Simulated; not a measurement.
# Ni2Te2, PBE +U: a self-consistent calculation at fixed positions

Program: an electronic-structure code (development build), plane waves with its own PAW datasets. The cell is a known structure type with other elements put in, at an estimated volume. It was generated, and needn't be a real material.

## Input

Lengths are in Å, energies in eV and positions fractional. Keys for the starting density, mixing and convergence are left out.

```yaml
crystal:
  lattice:
    - [2.99958584, 2.99958584, 0.0]
    - [-2.99958584, 2.99958584, 0.0]
    - [0.0, 0.0, 5.99917168]
  atoms:
    - { symbol: Ni, position: [0.0, 0.0, 0.0], spin: 2.0 }
    - { symbol: Ni, position: [0.5, 0.5, 0.5], spin: 2.0 }
    - { symbol: Te, position: [0.5, 0.0, 0.25] }
    - { symbol: Te, position: [0.0, 0.5, 0.75] }
kpoints:
  mp_grid: { grid: [4, 4, 3], shift: [0.0, 0.0, 0.0] }
magnetization:
  spin_polarized: true
scf:
  occupations: { method: gaussian, width: 0.0138 }
hamiltonian:
  pseudopotentials: { kind: paw }
  xc: pbe
  hubbard:
    projectors: all-electron-ortho-atomic
    sites: [{ species: Ni, l: d, u_eff: 4.58 }]
basis:
  ecutwfc: 420
```

## Result

- Free energy: -25635.8714 eV per cell, -6408.9678 eV per atom (its zero depends on the PAW datasets)
- Energy extrapolated to zero smearing: -25635.8712 eV per cell
- Valence electrons: 68
- k-points at the start of the run: 26 (the crystal's symmetry wasn't imposed)
- Spin: collinear
- Total spin moment of the cell: about 1.9 μB

Electrons near each atom are the smooth valence density's integral over a sphere (radii in Å: Ni 1.38, Te 1.40). The spheres may overlap, only waves up to 11 Å⁻¹ are summed, and the values aren't ionic charges. The spin moments are the program's own, from other spheres that don't overlap.

| Atom | Electrons | Spin moment, μB |
|---|---|---|
| Ni 1 | 17.44 | 0.94 |
| Ni 2 | 17.44 | 0.94 |
| Te 3 | 14.15 | -0.03 |
| Te 4 | 14.15 | -0.03 |

Long-wave Fourier components of the smooth valence density, as the integral over the cell of the density times exp(-iG·r), in electrons:

| h k l | d, Å | Re | Im |
|---|---|---|---|
| 0 1 1 | 3.464 | 28.8 | -21.0 |
| 0 1 -1 | 3.464 | 28.8 | 21.0 |
| 1 0 1 | 3.464 | 28.8 | 21.0 |
| 1 0 -1 | 3.464 | 29.0 | -20.9 |
| 0 0 2 | 3.000 | 8.43 | -0.06 |
| 1 1 0 | 3.000 | 8.44 | 0.06 |
| 1 -1 0 | 3.000 | 8.44 | 0.06 |
| 0 2 0 | 2.121 | 34.8 | 0.00 |
| 1 1 2 | 2.121 | 34.8 | -0.01 |
| 1 1 -2 | 2.121 | 35.0 | -0.01 |
| 1 -1 2 | 2.121 | 34.8 | -0.01 |
| 1 -1 -2 | 2.121 | 35.0 | -0.01 |
| 2 0 0 | 2.121 | 35.1 | -0.02 |
| 0 1 3 | 1.809 | 19.2 | 10.3 |

This state isn't known to be the ground state.
